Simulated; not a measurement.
# Se6Re4, a composed functional: a self-consistent calculation at fixed positions

Program: an electronic-structure code (development build), plane waves with its own PAW datasets. The cell is a known structure type with other elements put in, at an estimated volume. It was generated, and needn't be a real material.

## Input

Lengths are in Å, energies in eV and positions fractional. Keys for the starting density, mixing and convergence are left out.

```yaml
crystal:
  lattice:
    - [0.0, 6.746387, 0.0]
    - [5.854219, -3.373193, 0.0]
    - [3.790226, 0.0, -6.283141]
  atoms:
    - { symbol: Se, position: [0.75, 0.3334, 0.0] }
    - { symbol: Se, position: [0.5834, 0.3334, 0.5] }
    - { symbol: Se, position: [0.0833, 0.0, 0.0] }
    - { symbol: Se, position: [0.9167, 0.0, 0.5] }
    - { symbol: Se, position: [0.4166, 0.6666, 0.0] }
    - { symbol: Se, position: [0.25, 0.6666, 0.5] }
    - { symbol: Re, position: [0.4583, 0.0832, 0.875] }
    - { symbol: Re, position: [0.6249, 0.0832, 0.375] }
    - { symbol: Re, position: [0.125, 0.4166, 0.875] }
    - { symbol: Re, position: [0.2916, 0.4166, 0.375] }
kpoints:
  mp_grid: { grid: [3, 4, 3], shift: [0.5, 0.0, 0.5] }
magnetization:
  spin_polarized: false
scf:
  occupations: { method: gaussian, width: 0.0867 }
  lower_state_search: "off"
hamiltonian:
  pseudopotentials: { kind: paw }
  xc:
    exchange: { pbe: { weight: 1.0, kappa: 0.721, mu: 0.1635 } }
    correlation: lyp
basis:
  ecutwfc: 420
```

## Result

- Free energy: -75705.0006 eV per cell, -7570.5001 eV per atom (its zero depends on the PAW datasets)
- Energy extrapolated to zero smearing: -75704.9795 eV per cell
- Valence electrons: 156
- k-points at the start of the run: 19
- Spin: not polarised

Electrons near each atom are the smooth valence density's integral over a sphere (radii in Å: Se 1.40, Re 1.40). The spheres may overlap, only waves up to 11 Å⁻¹ are summed, and the values aren't ionic charges.

| Atom | Electrons |
|---|---|
| Se 1 | 15.45 |
| Se 2 | 15.45 |
| Se 3 | 15.16 |
| Se 4 | 15.16 |
| Se 5 | 15.44 |
| Se 6 | 15.44 |
| Re 7 | 13.83 |
| Re 8 | 13.82 |
| Re 9 | 13.82 |
| Re 10 | 13.82 |

Long-wave Fourier components of the smooth valence density, as its integral over the cell times exp(-iG·r), in electrons:

| h k l | d, Å | Re | Im |
|---|---|---|---|
| 1 -1 0 | 5.597 | -15.1 | 15.2 |
| 1 0 0 | 5.597 | -15.1 | -15.2 |
| 0 1 0 | 5.013 | 0.08 | -23.7 |
| 1 0 1 | 4.948 | 11.8 | -0.04 |
| 1 -1 -1 | 4.948 | -11.8 | -0.04 |
| 1 0 -1 | 3.685 | 0.00 | -9.91 |
| 1 -1 1 | 3.685 | 0.00 | -9.91 |
| 0 1 2 | 3.639 | 19.6 | 0.04 |
| 1 1 1 | 3.378 | 0.02 | -53.4 |
| 1 -2 -1 | 3.378 | -0.02 | -53.4 |
| 2 -1 0 | 3.373 | 53.4 | 0.00 |
| 1 -1 -2 | 3.155 | 10.6 | 10.6 |
| 1 0 2 | 3.155 | 10.6 | -10.6 |
| 0 0 2 | 3.142 | 67.0 | 34.5 |

This state isn't known to be the ground state.
